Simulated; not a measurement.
# SmPd2Ga2, a composed functional: a self-consistent calculation at fixed positions

Program: an electronic-structure code (development build), plane waves with its own PAW datasets. The cell is a slab in vacuum. It was generated, and needn't be a real material.

## Input

Lengths are in Å, energies in eV and positions fractional. Keys for the starting density, mixing and convergence are left out.

```yaml
crystal:
  lattice:
    - [6.052037, 0.0, 0.0]
    - [1.500058, -3.974242, 0.0]
    - [0.0, 0.0, 20.07009112]
  atoms:
    - { symbol: Sm, position: [0.029405, 0.990185, 0.42351577] }
    - { symbol: Pd, position: [0.758717, 0.116361, 0.57648424] }
    - { symbol: Pd, position: [0.608571, 0.691299, 0.47546573] }
    - { symbol: Ga, position: [0.379014, 0.305617, 0.49921817] }
    - { symbol: Ga, position: [0.981298, 0.510857, 0.54956151] }
kpoints:
  mp_grid: { grid: [3, 5, 1], shift: [0.0, 0.0, 0.0] }
magnetization:
  spin_polarized: false
scf:
  occupations: { method: fermi_dirac }
hamiltonian:
  pseudopotentials: { kind: paw }
  xc: { exchange: r2scan, correlation: pbe }
efield:
  axis: 3
  dipole_correction: true
  amplitude: -0.153
basis:
  ecutwfc: 500
```

## Result

- Free energy: -29801.3494 eV per cell, -5960.2699 eV per atom (its zero depends on the PAW datasets)
- Energy extrapolated to zero smearing: -29801.2562 eV per cell
- Valence electrons: 78
- k-points at the start of the run: 8
- Spin: not polarised

Electrons near each atom are the smooth valence density's integral over a sphere (radii in Å: Sm 1.40, Pd 1.40, Ga 1.40). The spheres may overlap, only waves up to 11 Å⁻¹ are summed, and the values aren't ionic charges.

| Atom | Electrons |
|---|---|
| Sm 1 | 13.61 |
| Pd 2 | 17.21 |
| Pd 3 | 17.29 |
| Ga 4 | 12.06 |
| Ga 5 | 12.05 |

Long-wave Fourier components of the smooth valence density, as its integral over the cell times exp(-iG·r), in electrons:

| h k l | d, Å | Re | Im |
|---|---|---|---|
| 0 0 1 | 20.070 | -72.5 | 2.21 |
| 0 0 2 | 10.035 | 57.6 | -3.93 |
| 0 0 3 | 6.690 | -37.8 | 4.66 |
| 1 0 0 | 5.662 | 4.17 | 16.8 |
| 1 0 1 | 5.449 | -9.40 | -14.8 |
| 1 0 -1 | 5.449 | 4.90 | -15.1 |
| 0 0 4 | 5.018 | 17.9 | -4.12 |
| 1 0 2 | 4.931 | 9.19 | 8.74 |
| 1 0 -2 | 4.931 | -15.0 | 11.1 |
| 1 0 3 | 4.322 | -3.68 | 0.24 |
| 1 0 -3 | 4.322 | 23.2 | -6.55 |
| 0 0 5 | 4.014 | -2.12 | 2.34 |
| 1 1 0 | 3.980 | 1.77 | 4.11 |
| 0 1 0 | 3.974 | 2.20 | -4.52 |

This state isn't known to be the ground state.
